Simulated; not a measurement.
# F6CrHg, r2SCAN +U: a self-consistent calculation at fixed positions

Program: an electronic-structure code (development build), plane waves with its own PAW datasets. The cell is strained, with displaced atoms. It was generated, and needn't be a real material.

## Input

Lengths are in Å, energies in eV and positions fractional. Keys for the starting density, mixing and convergence are left out.

```yaml
crystal:
  lattice:
    - [5.305082, -0.031531, 0.027772]
    - [-2.679848, 4.379192, 0.109195]
    - [0.043957, -2.777163, 4.702155]
  atoms:
    - { symbol: F, position: [0.241807, 0.865827, 0.781287] }
    - { symbol: F, position: [0.918194, 0.161665, 0.779702] }
    - { symbol: F, position: [0.6217, 0.550516, 0.792883] }
    - { symbol: F, position: [0.758834, 0.133975, 0.210752] }
    - { symbol: F, position: [0.079778, 0.831514, 0.206485] }
    - { symbol: F, position: [0.382683, 0.460386, 0.214257] }
    - { symbol: Cr, position: [0.011406, 0.004913, 0.00851] }
    - { symbol: Hg, position: [0.50689, 0.010903, 0.503104] }
kpoints:
  mp_grid: { grid: [4, 5, 4], shift: [0.0, 0.0, 0.0] }
magnetization:
  spin_polarized: true
scf:
  occupations: { method: fermi_dirac, width: 0.0327 }
hamiltonian:
  pseudopotentials: { kind: paw }
  xc: r2scan
  hubbard:
    projectors: all-electron-ortho-atomic
    sites: [{ species: Cr, l: d, u_eff: 5.24 }]
basis:
  ecutwfc: 500
```

## Result

- Free energy: -22065.8711 eV per cell, -2758.2339 eV per atom (its zero depends on the PAW datasets)
- Energy extrapolated to zero smearing: -22065.8627 eV per cell
- Valence electrons: 76
- k-points at the start of the run: 42
- Spin: collinear
- Total spin moment of the cell: about 2.0 μB

Electrons near each atom are the smooth valence density's integral over a sphere (radii in Å: F 0.96, Cr 1.40, Hg 1.40). The spheres may overlap, only waves up to 11 Å⁻¹ are summed, and the values aren't ionic charges. The spin moments are the program's own, from other spheres that don't overlap.

| Atom | Electrons | Spin moment, μB |
|---|---|---|
| F 1 | 6.72 | -0.12 |
| F 2 | 6.71 | -0.10 |
| F 3 | 6.70 | -0.10 |
| F 4 | 6.71 | -0.14 |
| F 5 | 6.74 | -0.08 |
| F 6 | 6.71 | -0.09 |
| Cr 7 | 14.21 | 2.23 |
| Hg 8 | 18.33 | -0.22 |

Eigenvalues of the Hubbard occupation matrices (spin up; spin down):

- Cr 7 3d: 0.23 0.26 0.90 0.94 0.96; 0.07 0.07 0.08 0.18 0.20

Long-wave Fourier components of the smooth valence density, as its integral over the cell times exp(-iG·r), in electrons:

| h k l | d, Å | Re | Im |
|---|---|---|---|
| 0 0 1 | 4.778 | 4.11 | -0.14 |
| 1 -1 0 | 4.368 | -1.89 | -0.57 |
| 1 0 0 | 4.347 | -2.11 | 0.09 |
| 0 1 -1 | 4.106 | -2.10 | 0.90 |
| 0 1 0 | 3.820 | 27.3 | -0.78 |
| 1 -1 1 | 3.812 | 27.3 | -1.09 |
| 1 0 -1 | 3.751 | 26.9 | -0.48 |
| 1 0 1 | 2.859 | 19.2 | -1.43 |
| 1 -1 -1 | 2.844 | 19.8 | 0.19 |
| 0 1 -2 | 2.695 | 18.3 | 1.13 |
| 2 -1 0 | 2.652 | 3.78 | -1.09 |
| 1 -2 1 | 2.562 | 4.97 | 0.04 |
| 1 1 -1 | 2.535 | 4.58 | -1.05 |
| 0 1 1 | 2.459 | -3.69 | 0.97 |

This state isn't known to be the ground state.
